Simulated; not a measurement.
# DyRbS2, a composed functional: a self-consistent calculation at fixed positions

Program: an electronic-structure code (development build), plane waves with its own PAW datasets. The cell is a known structure type with other elements put in, at an estimated volume. It was generated, and needn't be a real material.

## Input

Lengths are in Å, energies in eV and positions fractional. Keys for the starting density, mixing and convergence are left out.

```yaml
crystal:
  lattice:
    - [1.943255, 3.365815, 0.0]
    - [-1.943255, 3.365815, 0.0]
    - [0.0, -2.243877, 6.972503]
  atoms:
    - { symbol: Dy, position: [0.5, 0.5, 0.5], spin: 5.0 }
    - { symbol: Rb, position: [0.0, 0.0, 0.0] }
    - { symbol: S, position: [0.22, 0.22, 0.66] }
    - { symbol: S, position: [0.78, 0.78, 0.34] }
kpoints:
  mp_grid: { grid: [5, 5, 3], shift: [0, 0, 0] }
magnetization:
  spin_polarized: true
scf:
  occupations: { method: fermi_dirac }
hamiltonian:
  pseudopotentials: { kind: paw }
  xc:
    exchange: pbe
    correlation: pbe
    exx: { coeff: 0.475, omega: 0.152 }
basis:
  ecutwfc: 420
```

## Result

- Free energy: -15692.8254 eV per cell, -3923.2063 eV per atom (its zero depends on the PAW datasets)
- Energy extrapolated to zero smearing: -15692.8254 eV per cell
- Valence electrons: 41
- k-points at the start of the run: 24
- Spin: collinear
- Total spin moment of the cell: about 5.0 μB

Electrons near each atom are the smooth valence density's integral over a sphere (radii in Å: Dy 1.40, Rb 1.40, S 1.32). The spheres may overlap, only waves up to 11 Å⁻¹ are summed, and the values aren't ionic charges. The spin moments are the program's own, from other spheres that don't overlap.

| Atom | Electrons | Spin moment, μB |
|---|---|---|
| Dy 1 | 18.09 | 4.99 |
| Rb 2 | 7.51 | 0.00 |
| S 3 | 5.70 | -0.02 |
| S 4 | 5.70 | -0.02 |

Long-wave Fourier components of the smooth valence density, as its integral over the cell times exp(-iG·r), in electrons:

| h k l | d, Å | Re | Im |
|---|---|---|---|
| 0 0 1 | 6.973 | -16.1 | 0.00 |
| 0 0 2 | 3.486 | 15.7 | 0.00 |
| 1 1 -1 | 3.323 | -7.42 | 0.00 |
| 0 1 0 | 3.323 | -7.42 | 0.00 |
| 1 0 0 | 3.323 | -7.42 | 0.00 |
| 0 1 -1 | 3.204 | 11.9 | 0.00 |
| 1 0 -1 | 3.204 | 11.9 | 0.00 |
| 1 1 0 | 3.204 | 11.9 | 0.00 |
| 0 1 1 | 2.830 | 19.5 | 0.00 |
| 1 0 1 | 2.830 | 19.5 | 0.00 |
| 1 1 -2 | 2.830 | 19.5 | 0.00 |
| 0 1 -2 | 2.622 | -4.53 | 0.00 |
| 1 0 -2 | 2.622 | -4.53 | 0.00 |
| 1 1 1 | 2.622 | -4.55 | 0.00 |

This state isn't known to be the ground state. An open f shell has many self-consistent states, and a run often ends in a higher one.
